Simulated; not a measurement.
# C2S4, r2SCAN: a self-consistent calculation at fixed positions

Program: an electronic-structure code (development build), plane waves with its own PAW datasets. The cell is strained, with displaced atoms. It was generated, and needn't be a real material.

## Input

Lengths are in Å, energies in eV and positions fractional. Keys for the starting density, mixing and convergence are left out.

```yaml
crystal:
  lattice:
    - [2.882424, 2.60043, 0.060365]
    - [2.939655, -2.66425, 0.017162]
    - [-0.107268, -0.066659, -8.121653]
  atoms:
    - { symbol: C, position: [0.973801, 0.069137, 0.017851] }
    - { symbol: C, position: [0.496983, 0.471862, 0.496143] }
    - { symbol: S, position: [0.198946, 0.813496, 0.856281] }
    - { symbol: S, position: [0.264995, 0.779912, 0.410802] }
    - { symbol: S, position: [0.72798, 0.236688, 0.12951] }
    - { symbol: S, position: [0.72681, 0.302596, 0.616038] }
kpoints:
  mp_grid: { grid: [5, 5, 3], shift: [0.0, 0.0, 0.0] }
magnetization:
  spin_polarized: false
scf:
  occupations: { method: cold, width: 0.0137 }
  lower_state_search: "off"
hamiltonian:
  pseudopotentials: { kind: paw }
  xc: r2scan
total_charge: -1
basis:
  ecutwfc: 500
```

## Result

- Free energy: -4117.2050 eV per cell, -686.2008 eV per atom (its zero depends on the PAW datasets)
- Energy extrapolated to zero smearing: -4117.2050 eV per cell
- Valence electrons: 33
- k-points at the start of the run: 38
- Spin: not polarised

Electrons near each atom are the smooth valence density's integral over a sphere (radii in Å: C 1.06, S 1.32). The spheres may overlap, only waves up to 11 Å⁻¹ are summed, and the values aren't ionic charges.

| Atom | Electrons |
|---|---|
| C 1 | 4.21 |
| C 2 | 4.61 |
| S 3 | 5.35 |
| S 4 | 5.77 |
| S 5 | 6.02 |
| S 6 | 6.11 |

Long-wave Fourier components of the smooth valence density, as its integral over the cell times exp(-iG·r), in electrons:

| h k l | d, Å | Re | Im |
|---|---|---|---|
| 0 0 1 | 8.119 | -1.53 | 0.57 |
| 0 0 2 | 4.059 | 6.81 | -0.84 |
| 0 1 0 | 3.947 | 1.01 | -1.68 |
| 1 0 0 | 3.861 | -0.27 | 0.46 |
| 0 1 -1 | 3.558 | 7.37 | -1.05 |
| 0 1 1 | 3.542 | 5.17 | -1.83 |
| 1 0 -1 | 3.528 | 5.29 | 0.33 |
| 1 0 1 | 3.447 | 6.94 | 1.77 |
| 1 1 0 | 2.910 | 13.7 | -0.92 |
| 1 0 -2 | 2.841 | -9.51 | -0.59 |
| 0 1 -2 | 2.838 | 8.53 | -2.17 |
| 0 1 2 | 2.822 | -9.27 | 0.28 |
| 1 1 -1 | 2.763 | -1.09 | -0.07 |
| 1 0 2 | 2.756 | 7.93 | 0.47 |

This state isn't known to be the ground state.
